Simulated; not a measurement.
# V2Mn2, PBE with spin-orbit coupling: a self-consistent calculation at fixed positions

Program: an electronic-structure code (development build), plane waves with its own PAW datasets. The cell is a known structure type with other elements put in, at an estimated volume. It was generated, and needn't be a real material.

## Input

Lengths are in Å, energies in eV and positions fractional. Keys for the starting density, mixing and convergence are left out.

```yaml
crystal:
  lattice:
    - [3.12706, 0.0, 0.0]
    - [0.0, 3.12706, 0.0]
    - [0.0, 0.0, 6.25412]
  atoms:
    - { symbol: V, position: [0.0, 0.0, 0.0] }
    - { symbol: Mn, position: [0.5, 0.5, 0.25], spin: 4.47, spin_axis: [0.0, 0.0, 1.0] }
    - { symbol: V, position: [0.0, 0.0, 0.5] }
    - { symbol: Mn, position: [0.5, 0.5, 0.75], spin: 4.47, spin_axis: [0.86603, 0.0, -0.5] }
kpoints:
  mp_grid: { grid: [6, 6, 3], shift: [0.5, 0.5, 0.5] }
magnetization:
  noncollinear: true
  spin_orbit: true
scf:
  occupations: { method: methfessel_paxton, width: 0.0315 }
hamiltonian:
  pseudopotentials: { kind: paw_fr }
  xc: pbe
basis:
  ecutwfc: 420
```

## Result

The moments were held by a constraint that the input above leaves out: spin_locking {"lock_directions": true}.

- Free energy: -13622.2331 eV per cell, -3405.5583 eV per atom (its zero depends on the PAW datasets)
- Energy extrapolated to zero smearing: -13622.2331 eV per cell
- Valence electrons: 56
- k-points at the start of the run: 27
- Spin: spinor wavefunctions
- Total spin moment of the cell: about (-0.4, 0.0, -0.2) μB

Electrons near each atom are the smooth valence density's integral over a sphere (radii in Å: V 1.40, Mn 1.40). The spheres may overlap, only waves up to 11 Å⁻¹ are summed, and the values aren't ionic charges. The spin moments are the program's own, under a smooth weight round each atom that overlaps its neighbours', so an atom can show some of a neighbour's spin and they needn't add up to the total.

| Atom | Electrons | Spin moment (x, y, z), μB |
|---|---|---|
| V 1 | 12.03 | -0.83, 0.00, -0.48 |
| Mn 2 | 14.43 | -0.02, 0.00, 1.80 |
| V 3 | 12.03 | -0.83, 0.00, -0.48 |
| Mn 4 | 14.43 | 1.55, 0.00, -0.92 |

Long-wave Fourier components of the smooth valence density, as its integral over the cell times exp(-iG·r), in electrons:

| h k l | d, Å | Re | Im |
|---|---|---|---|
| 0 0 2 | 3.127 | -4.21 | 0.00 |
| 0 1 0 | 3.127 | -4.22 | 0.00 |
| 1 0 0 | 3.127 | -4.22 | 0.00 |
| 0 1 2 | 2.211 | 29.0 | 0.00 |
| 0 1 -2 | 2.211 | 29.0 | 0.00 |
| 1 0 2 | 2.211 | 29.0 | 0.00 |
| 1 0 -2 | 2.211 | 29.0 | 0.00 |
| 1 1 0 | 2.211 | 29.0 | 0.00 |
| 1 -1 0 | 2.211 | 29.0 | 0.00 |
| 1 1 2 | 1.805 | -3.30 | 0.00 |
| 1 1 -2 | 1.805 | -3.30 | 0.00 |
| 1 -1 2 | 1.805 | -3.30 | 0.00 |
| 1 -1 -2 | 1.805 | -3.30 | 0.00 |
| 0 0 4 | 1.563 | 19.1 | 0.00 |
